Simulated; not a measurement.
# YSbNi, a composed functional: a self-consistent calculation at fixed positions

Program: an electronic-structure code (development build), plane waves with its own PAW datasets. The cell is a slab in vacuum. It was generated, and needn't be a real material.

## Input

Lengths are in Å, energies in eV and positions fractional. Keys for the starting density, mixing and convergence are left out.

```yaml
crystal:
  lattice:
    - [4.478621, 0.0, 0.0]
    - [2.03232, 3.859918, 0.0]
    - [0.0, 0.0, 11.170185]
  atoms:
    - { symbol: "Y", position: [0.581513, 0.646235, 0.129629] }
    - { symbol: Sb, position: [0.270641, 0.269656, 0.283611] }
    - { symbol: Ni, position: [0.301094, 0.257011, 0.025455] }
kpoints:
  mp_grid: { grid: [5, 5, 1], shift: [0.5, 0.5, 0.0] }
magnetization:
  spin_polarized: false
scf:
  occupations: { method: fermi_dirac }
  lower_state_search: "off"
hamiltonian:
  pseudopotentials: { kind: paw }
  xc: { exchange: { pbe: 0.31, rpbe: 0.69 }, correlation: pbe }
basis:
  ecutwfc: 420
```

## Result

- Free energy: -16185.6670 eV per cell, -5395.2223 eV per atom (its zero depends on the PAW datasets)
- Energy extrapolated to zero smearing: -16185.6002 eV per cell
- Valence electrons: 44
- k-points at the start of the run: 13
- Spin: not polarised

Electrons near each atom are the smooth valence density's integral over a sphere (radii in Å: Y 1.40, Sb 1.40, Ni 1.38). The spheres may overlap, only waves up to 11 Å⁻¹ are summed, and the values aren't ionic charges.

| Atom | Electrons |
|---|---|
| Y 1 | 8.88 |
| Sb 2 | 13.05 |
| Ni 3 | 17.28 |

Long-wave Fourier components of the smooth valence density, as its integral over the cell times exp(-iG·r), in electrons:

| h k l | d, Å | Re | Im |
|---|---|---|---|
| 0 0 1 | 11.170 | 21.3 | -24.3 |
| 0 0 2 | 5.585 | 3.52 | -8.55 |
| 1 0 0 | 3.963 | -12.1 | -21.7 |
| 0 1 0 | 3.860 | -5.93 | -20.3 |
| 1 1 0 | 3.783 | -23.2 | 1.51 |
| 1 0 1 | 3.735 | -18.3 | -3.44 |
| 1 0 -1 | 3.735 | 1.83 | -15.9 |
| 0 0 3 | 3.723 | 14.3 | -2.70 |
| 0 1 1 | 3.648 | -11.7 | -4.94 |
| 0 1 -1 | 3.648 | 5.71 | -13.2 |
| 1 1 1 | 3.583 | -12.1 | 11.6 |
| 1 1 -1 | 3.583 | -9.75 | -10.8 |
| 1 0 2 | 3.232 | -0.64 | 1.63 |
| 1 0 -2 | 3.232 | -5.01 | -10.2 |

This state isn't known to be the ground state.
